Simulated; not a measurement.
# O6W2, r2SCAN +U with spin-orbit coupling: a self-consistent calculation at fixed positions

Program: an electronic-structure code (development build), plane waves with its own PAW datasets. The cell is strained, with displaced atoms. It was generated, and needn't be a real material.

## Input

Lengths are in Å, energies in eV and positions fractional. Keys for the starting density, mixing and convergence are left out.

```yaml
crystal:
  lattice:
    - [5.61021804, 0.00570769, -0.00313496]
    - [0.00570769, 5.64110459, 0.0028438]
    - [-0.00211235, 0.00191617, 3.79010545]
  atoms:
    - { symbol: O, position: [0.24676182, 0.2527309, 0.47333412] }
    - { symbol: O, position: [0.74353503, 0.75085225, 0.52905832] }
    - { symbol: W, position: [0.2518173, 0.25128482, 0.93051375], spin: 1, spin_axis: [-0.00056, 0.00051, 1.0] }
    - { symbol: W, position: [0.74885785, 0.75705975, 0.06345469], spin: 1, spin_axis: [-0.00056, 0.00051, 1.0] }
    - { symbol: O, position: [0.99783107, 0.00366617, 0.9949029] }
    - { symbol: O, position: [0.50245113, 0.00056247, 0.00037536] }
    - { symbol: O, position: [0.49575588, 0.50035891, 0.99692089] }
    - { symbol: O, position: [0.99630007, 0.5005651, 0.99497623] }
kpoints:
  mp_grid: { grid: [3, 3, 5], shift: [0.5, 0.5, 0.5] }
magnetization:
  noncollinear: true
  spin_orbit: true
scf:
  occupations: { method: fermi_dirac }
hamiltonian:
  pseudopotentials: { kind: paw_fr }
  xc: r2scan
  hubbard:
    projectors: all-electron-ortho-atomic
    sites: [{ species: W, l: d, u_eff: 1.64 }]
basis:
  ecutwfc: 500
```

## Result

- Free energy: -24155.0364 eV per cell, -3019.3796 eV per atom (its zero depends on the PAW datasets)
- Energy extrapolated to zero smearing: -24155.0362 eV per cell
- Valence electrons: 64
- k-points at the start of the run: 45
- Spin: spinor wavefunctions, with every site's spin moment under 0.01 μB

Electrons near each atom are the smooth valence density's integral over a sphere (radii in Å: O 0.95, W 1.40). The spheres may overlap, only waves up to 11 Å⁻¹ are summed, and the values aren't ionic charges.

| Atom | Electrons |
|---|---|
| O 1 | 5.89 |
| O 2 | 5.86 |
| W 3 | 13.06 |
| W 4 | 13.00 |
| O 5 | 5.71 |
| O 6 | 5.73 |
| O 7 | 5.70 |
| O 8 | 5.69 |

Eigenvalues of the Hubbard occupation matrices (spin and orbital together):

- W 3 5d: 0.32 0.32 0.34 0.34 0.35 0.35 0.38 0.38 0.39 0.39
- W 4 5d: 0.32 0.32 0.34 0.34 0.35 0.35 0.38 0.38 0.39 0.39

Long-wave Fourier components of the smooth valence density, as the integral over the cell of the density times exp(-iG·r), in electrons:

| h k l | d, Å | Re | Im |
|---|---|---|---|
| 0 1 0 | 5.641 | 0.30 | -0.12 |
| 1 0 0 | 5.610 | -0.30 | 0.15 |
| 1 1 0 | 3.982 | -28.1 | 0.40 |
| 1 -1 0 | 3.974 | 28.1 | 1.13 |
| 0 0 1 | 3.790 | 26.1 | 0.79 |
| 0 1 1 | 3.147 | 4.75 | -0.22 |
| 0 1 -1 | 3.144 | -4.14 | 0.25 |
| 1 0 -1 | 3.142 | -4.47 | 0.08 |
| 1 0 1 | 3.139 | 4.40 | 0.39 |
| 0 2 0 | 2.821 | -4.45 | 0.63 |
| 2 0 0 | 2.805 | -4.43 | -0.04 |
| 1 1 -1 | 2.745 | -3.30 | 0.76 |
| 1 1 1 | 2.745 | -3.18 | 0.38 |
| 1 -1 -1 | 2.745 | 3.11 | -0.24 |

This state isn't known to be the ground state.
